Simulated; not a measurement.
# SrO6InTe, PBE: a self-consistent calculation at fixed positions

Program: an electronic-structure code (development build), plane waves with its own PAW datasets. The cell is a known structure type with other elements put in, then strained and with its atoms displaced. It was generated, and needn't be a real material.

## Input

Lengths are in Å, energies in eV and positions fractional. Keys for the starting density, mixing and convergence are left out.

```yaml
crystal:
  lattice:
    - [2.577433, 4.400279, -0.119134]
    - [-2.596072, 4.41104, -0.063553]
    - [-0.059293, -0.112518, 5.339518]
  atoms:
    - { symbol: Sr, position: [0.001444, 0.998249, 0.99967] }
    - { symbol: O, position: [0.381494, 0.618737, 0.307125] }
    - { symbol: O, position: [0.991464, 0.375733, 0.310617] }
    - { symbol: O, position: [0.621895, 0.991089, 0.305754] }
    - { symbol: O, position: [0.99205, 0.62553, 0.689726] }
    - { symbol: O, position: [0.629431, 0.377196, 0.694348] }
    - { symbol: O, position: [0.375076, 0.992999, 0.687193] }
    - { symbol: In, position: [0.665656, 0.669888, 0.501503] }
    - { symbol: Te, position: [0.330479, 0.340874, 0.496276] }
kpoints:
  mp_grid: { grid: [4, 4, 4], shift: [0.0, 0.0, 0.0] }
magnetization:
  spin_polarized: false
scf:
  occupations: { method: gaussian, width: 0.15 }
  lower_state_search: "off"
hamiltonian:
  pseudopotentials: { kind: paw }
  xc: pbe
basis:
  ecutwfc: 420
```

## Result

- Free energy: -19520.7627 eV per cell, -2168.9736 eV per atom (its zero depends on the PAW datasets)
- Energy extrapolated to zero smearing: -19520.7195 eV per cell
- Valence electrons: 75
- k-points at the start of the run: 36
- Spin: not polarised

Electrons near each atom are the smooth valence density's integral over a sphere (radii in Å: Sr 1.40, O 0.95, In 1.40, Te 1.40). The spheres may overlap, only waves up to 11 Å⁻¹ are summed, and the values aren't ionic charges.

| Atom | Electrons |
|---|---|
| Sr 1 | 8.03 |
| O 2 | 5.86 |
| O 3 | 5.84 |
| O 4 | 5.79 |
| O 5 | 5.85 |
| O 6 | 5.83 |
| O 7 | 5.78 |
| In 8 | 13.58 |
| Te 9 | 15.42 |

Long-wave Fourier components of the smooth valence density, as its integral over the cell times exp(-iG·r), in electrons:

| h k l | d, Å | Re | Im |
|---|---|---|---|
| 0 0 1 | 5.335 | -27.9 | -0.24 |
| 0 1 0 | 4.470 | -8.99 | -0.93 |
| 1 0 0 | 4.450 | -8.50 | -1.29 |
| 1 1 0 | 4.403 | -8.39 | 1.02 |
| 1 0 -1 | 3.487 | 16.3 | 1.14 |
| 1 1 -1 | 3.468 | 15.8 | -1.48 |
| 0 1 -1 | 3.430 | 16.6 | 0.99 |
| 0 1 1 | 3.422 | 15.9 | 1.22 |
| 1 0 1 | 3.352 | 15.1 | 1.92 |
| 1 1 1 | 3.328 | 16.0 | -0.99 |
| 0 0 2 | 2.667 | 0.66 | 0.08 |
| 1 -1 0 | 2.586 | 7.18 | 0.52 |
| 1 2 0 | 2.558 | 6.47 | -1.36 |
| 2 1 0 | 2.547 | 7.13 | -0.41 |

This state isn't known to be the ground state.
